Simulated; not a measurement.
# In4Ni2S8, a composed functional: a self-consistent calculation at fixed positions

Program: an electronic-structure code (development build), plane waves with its own PAW datasets. The cell is disordered. It was generated, and needn't be a real material.

## Input

Lengths are in Å, energies in eV and positions fractional. Keys for the starting density, mixing and convergence are left out.

```yaml
crystal:
  lattice:
    - [7.440071, -0.154729, 0.558973]
    - [-0.375182, 6.106403, 0.205371]
    - [1.534598, 0.247211, 6.72308]
  atoms:
    - { symbol: In, position: [0.896092, 0.073599, 0.220868] }
    - { symbol: In, position: [0.193793, 0.762887, 0.262994] }
    - { symbol: In, position: [0.579348, 0.021942, 0.01547] }
    - { symbol: In, position: [0.284697, 0.163152, 0.784527] }
    - { symbol: Ni, position: [0.686679, 0.33109, 0.559319] }
    - { symbol: Ni, position: [0.078817, 0.294023, 0.490411] }
    - { symbol: S, position: [0.537436, 0.637167, 0.814489] }
    - { symbol: S, position: [0.943854, 0.376379, 0.881788] }
    - { symbol: S, position: [0.011425, 0.791089, 0.904017] }
    - { symbol: S, position: [0.394772, 0.536518, 0.49464] }
    - { symbol: S, position: [0.540067, 0.927193, 0.50167] }
    - { symbol: S, position: [0.854755, 0.884514, 0.62259] }
    - { symbol: S, position: [0.345584, 0.367744, 0.123251] }
    - { symbol: S, position: [0.682167, 0.497155, 0.182891] }
kpoints:
  mp_grid: { grid: [3, 3, 3], shift: [0.5, 0.0, 0.5] }
magnetization:
  spin_polarized: false
scf:
  occupations: { method: fermi_dirac, width: 0.0371 }
  lower_state_search: "off"
hamiltonian:
  pseudopotentials: { kind: paw }
  xc: { exchange: r2scan, correlation: pbe }
basis:
  ecutwfc: 500
```

## Result

- Free energy: -41375.0743 eV per cell, -2955.3625 eV per atom (its zero depends on the PAW datasets)
- Energy extrapolated to zero smearing: -41375.0445 eV per cell
- Valence electrons: 136
- k-points at the start of the run: 14
- Spin: not polarised

Electrons near each atom are the smooth valence density's integral over a sphere (radii in Å: In 1.40, Ni 1.38, S 1.32). The spheres may overlap, only waves up to 11 Å⁻¹ are summed, and the values aren't ionic charges.

| Atom | Electrons |
|---|---|
| In 1 | 11.28 |
| In 2 | 11.26 |
| In 3 | 11.25 |
| In 4 | 11.23 |
| Ni 5 | 17.03 |
| Ni 6 | 17.10 |
| S 7 | 5.08 |
| S 8 | 5.14 |
| S 9 | 5.09 |
| S 10 | 5.14 |
| S 11 | 5.14 |
| S 12 | 5.06 |
| S 13 | 5.16 |
| S 14 | 5.05 |

Long-wave Fourier components of the smooth valence density, as its integral over the cell times exp(-iG·r), in electrons:

| h k l | d, Å | Re | Im |
|---|---|---|---|
| 1 0 0 | 7.097 | 2.91 | 3.33 |
| 0 0 1 | 6.573 | -15.8 | -1.16 |
| 0 1 0 | 6.082 | 4.40 | -27.6 |
| 1 0 1 | 5.759 | -10.6 | -11.6 |
| 1 -1 0 | 4.864 | -3.22 | 8.13 |
| 0 1 1 | 4.659 | 26.1 | 14.8 |
| 1 1 0 | 4.406 | 8.17 | -4.08 |
| 0 1 -1 | 4.292 | 5.44 | 22.3 |
| 1 0 -1 | 4.232 | -6.14 | 6.66 |
| 1 -1 1 | 4.201 | 12.0 | -0.47 |
| 1 1 1 | 4.162 | -2.96 | -5.46 |
| 1 -1 -1 | 3.672 | -11.2 | -14.1 |
| 2 0 1 | 3.607 | 5.62 | 15.9 |
| 2 0 0 | 3.549 | -1.45 | -17.9 |

This state isn't known to be the ground state.
